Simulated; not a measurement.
# Gd3Sn7, PBE: a self-consistent calculation at fixed positions

Program: an electronic-structure code (development build), plane waves with its own PAW datasets. The cell is a known structure type with other elements put in, at an estimated volume. It was generated, and needn't be a real material.

## Input

Lengths are in Å, energies in eV and positions fractional. Keys for the starting density, mixing and convergence are left out.

```yaml
crystal:
  lattice:
    - [4.55776498, 0.0, 0.0]
    - [2.27888299, -12.997373, 0.0]
    - [0.0, 0.0, -4.64610142]
  atoms:
    - { symbol: Gd, position: [0.0, 0.0, 0.0] }
    - { symbol: Gd, position: [0.1833, 0.6334, 0.0] }
    - { symbol: Gd, position: [0.8167, 0.3666, 0.0] }
    - { symbol: Sn, position: [0.5, 0.0, 0.5] }
    - { symbol: Sn, position: [0.4047, 0.1906, 0.0] }
    - { symbol: Sn, position: [0.5953, 0.8094, 0.0] }
    - { symbol: Sn, position: [0.0969, 0.8062, 0.5] }
    - { symbol: Sn, position: [0.9031, 0.1938, 0.5] }
    - { symbol: Sn, position: [0.2869, 0.4262, 0.5] }
    - { symbol: Sn, position: [0.7131, 0.5738, 0.5] }
kpoints:
  mp_grid: { grid: [4, 2, 4], shift: [0.5, 0.0, 0.5] }
magnetization:
  spin_polarized: true
scf:
  occupations: { method: methfessel_paxton, width: 0.0123 }
hamiltonian:
  pseudopotentials: { kind: paw }
  xc: pbe
basis:
  ecutwfc: 420
```

## Result

- Free energy: -70171.7304 eV per cell, -7017.1730 eV per atom (its zero depends on the PAW datasets)
- Energy extrapolated to zero smearing: -70171.7304 eV per cell
- Valence electrons: 152
- k-points at the start of the run: 8
- Spin: collinear
- Total spin moment of the cell: about 7.0 μB

Electrons near each atom are the smooth valence density's integral over a sphere (radii in Å: Gd 1.40, Sn 1.40). The spheres may overlap, only waves up to 11 Å⁻¹ are summed, and the values aren't ionic charges. The spin moments are the program's own, from other spheres that don't overlap.

| Atom | Electrons | Spin moment, μB |
|---|---|---|
| Gd 1 | 15.72 | -6.96 |
| Gd 2 | 15.69 | 6.96 |
| Gd 3 | 15.69 | 6.96 |
| Sn 4 | 12.21 | 0.00 |
| Sn 5 | 12.23 | 0.01 |
| Sn 6 | 12.23 | 0.01 |
| Sn 7 | 12.22 | 0.00 |
| Sn 8 | 12.22 | 0.00 |
| Sn 9 | 12.26 | -0.04 |
| Sn 10 | 12.26 | -0.04 |

Long-wave Fourier components of the smooth valence density, as its integral over the cell times exp(-iG·r), in electrons:

| h k l | d, Å | Re | Im |
|---|---|---|---|
| 0 1 0 | 12.997 | 2.68 | 0.00 |
| 0 2 0 | 6.499 | 2.64 | 0.00 |
| 0 0 1 | 4.646 | 8.90 | 0.00 |
| 1 0 0 | 4.489 | 8.91 | 0.00 |
| 1 1 0 | 4.489 | 8.90 | 0.00 |
| 0 1 1 | 4.375 | 4.22 | 0.00 |
| 0 1 -1 | 4.375 | 4.22 | 0.00 |
| 0 3 0 | 4.332 | 4.64 | 0.00 |
| 1 2 0 | 4.034 | -9.23 | 0.00 |
| 1 -1 0 | 4.034 | -9.22 | 0.00 |
| 0 2 1 | 3.780 | -11.1 | 0.00 |
| 0 2 -1 | 3.780 | -11.1 | 0.00 |
| 1 3 0 | 3.427 | 5.53 | 0.00 |
| 1 -2 0 | 3.427 | 5.53 | 0.00 |

This state isn't known to be the ground state.
